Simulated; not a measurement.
# S4Mo2, PBE: a self-consistent calculation at fixed positions

Program: an electronic-structure code (development build), plane waves with its own PAW datasets. The cell is a known structure type with other elements put in, then strained and with its atoms displaced. It was generated, and needn't be a real material.

## Input

Lengths are in Å, energies in eV and positions fractional. Keys for the starting density, mixing and convergence are left out.

```yaml
crystal:
  lattice:
    - [1.624943, 2.687584, -0.002298]
    - [-1.597302, 2.671625, -0.045482]
    - [0.169425, -0.108228, 12.124087]
  atoms:
    - { symbol: S, position: [0.325464, 0.422405, 0.610512] }
    - { symbol: S, position: [0.642716, 0.689116, 0.118231] }
    - { symbol: S, position: [0.238005, 0.400637, 0.888425] }
    - { symbol: S, position: [0.649568, 0.634397, 0.399033] }
    - { symbol: Mo, position: [0.29676, 0.337001, 0.258742] }
    - { symbol: Mo, position: [0.756809, 0.589557, 0.756987] }
kpoints:
  mp_grid: { grid: [6, 7, 2], shift: [0.0, 0.5, 0.0] }
magnetization:
  spin_polarized: false
scf:
  occupations: { method: fermi_dirac, width: 0.0636 }
  lower_state_search: "off"
hamiltonian:
  pseudopotentials: { kind: paw }
  xc: pbe
basis:
  ecutwfc: 420
```

## Result

- Free energy: -13522.8389 eV per cell, -2253.8065 eV per atom (its zero depends on the PAW datasets)
- Energy extrapolated to zero smearing: -13522.8345 eV per cell
- Valence electrons: 52
- k-points at the start of the run: 44
- Spin: not polarised

Electrons near each atom are the smooth valence density's integral over a sphere (radii in Å: S 1.32, Mo 1.40). The spheres may overlap, only waves up to 11 Å⁻¹ are summed, and the values aren't ionic charges.

| Atom | Electrons |
|---|---|
| S 1 | 5.33 |
| S 2 | 5.34 |
| S 3 | 5.59 |
| S 4 | 5.36 |
| Mo 5 | 12.69 |
| Mo 6 | 12.95 |

Long-wave Fourier components of the smooth valence density, as its integral over the cell times exp(-iG·r), in electrons:

| h k l | d, Å | Re | Im |
|---|---|---|---|
| 0 0 1 | 12.119 | -0.57 | 0.10 |
| 0 0 2 | 6.060 | -20.0 | 2.13 |
| 0 0 3 | 4.040 | -0.82 | -0.07 |
| 0 0 4 | 3.030 | 5.43 | -2.09 |
| 1 0 0 | 2.774 | -5.27 | -0.40 |
| 0 1 0 | 2.748 | -15.5 | -0.89 |
| 1 0 1 | 2.712 | -7.56 | 3.80 |
| 0 1 -1 | 2.699 | 6.30 | 3.67 |
| 1 0 -1 | 2.695 | 9.57 | -3.12 |
| 1 1 0 | 2.679 | -11.2 | -0.69 |
| 0 1 1 | 2.661 | -5.09 | -2.69 |
| 1 1 -1 | 2.626 | -6.96 | -1.25 |
| 1 1 1 | 2.606 | 4.42 | 0.09 |
| 1 0 2 | 2.536 | 1.22 | 0.60 |

This state isn't known to be the ground state.
